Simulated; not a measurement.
# PbSe, PBE: a self-consistent calculation at fixed positions

Program: an electronic-structure code (development build), plane waves with its own PAW datasets. The cell matches entry 1538746 of the Crystallography Open Database, at 1.001 times its volume per atom.

## Input

Lengths are in Å, energies in eV and positions fractional. Keys for the starting density, mixing and convergence are left out.

```yaml
crystal:
  lattice:
    - [0.0, 3.059419, 3.059419]
    - [3.059419, 0.0, 3.059419]
    - [3.059419, 3.059419, 0.0]
  atoms:
    - { symbol: Pb, position: [0.0, 0.0, 0.0] }
    - { symbol: Se, position: [0.5, 0.5, 0.5] }
kpoints:
  mp_grid: { grid: [5, 5, 5], shift: [0.0, 0.0, 0.0] }
magnetization:
  spin_polarized: false
scf:
  occupations: { method: fermi_dirac }
  lower_state_search: "off"
hamiltonian:
  pseudopotentials: { kind: paw }
  xc: pbe
basis:
  ecutwfc: 420
```

## Result

- Free energy: -17376.6139 eV per cell, -8688.3069 eV per atom (its zero depends on the PAW datasets)
- Energy extrapolated to zero smearing: -17376.6135 eV per cell
- Valence electrons: 30
- k-points at the start of the run: 10
- Spin: not polarised

Electrons near each atom are the smooth valence density's integral over a sphere (radii in Å: Pb 1.40, Se 1.40). The spheres may overlap, only waves up to 11 Å⁻¹ are summed, and the values aren't ionic charges.

| Atom | Electrons |
|---|---|
| Pb 1 | 11.86 |
| Se 2 | 14.94 |

Long-wave Fourier components of the smooth valence density, as its integral over the cell times exp(-iG·r), in electrons:

| h k l | d, Å | Re | Im |
|---|---|---|---|
| 0 1 0 | 3.533 | -3.37 | 0.00 |
| 1 0 0 | 3.533 | -3.37 | 0.00 |
| 1 1 1 | 3.533 | -3.37 | 0.00 |
| 0 0 1 | 3.533 | -3.37 | 0.00 |
| 0 1 1 | 3.059 | 18.6 | 0.00 |
| 1 0 1 | 3.059 | 18.6 | 0.00 |
| 1 1 0 | 3.059 | 18.6 | 0.00 |
| 1 1 2 | 2.163 | 13.3 | 0.00 |
| 1 2 1 | 2.163 | 13.3 | 0.00 |
| 1 -1 0 | 2.163 | 13.3 | 0.00 |
| 2 1 1 | 2.163 | 13.3 | 0.00 |
| 0 1 -1 | 2.163 | 13.3 | 0.00 |
| 1 0 -1 | 2.163 | 13.3 | 0.00 |
| 0 1 2 | 1.845 | -3.42 | 0.00 |

This state isn't known to be the ground state.
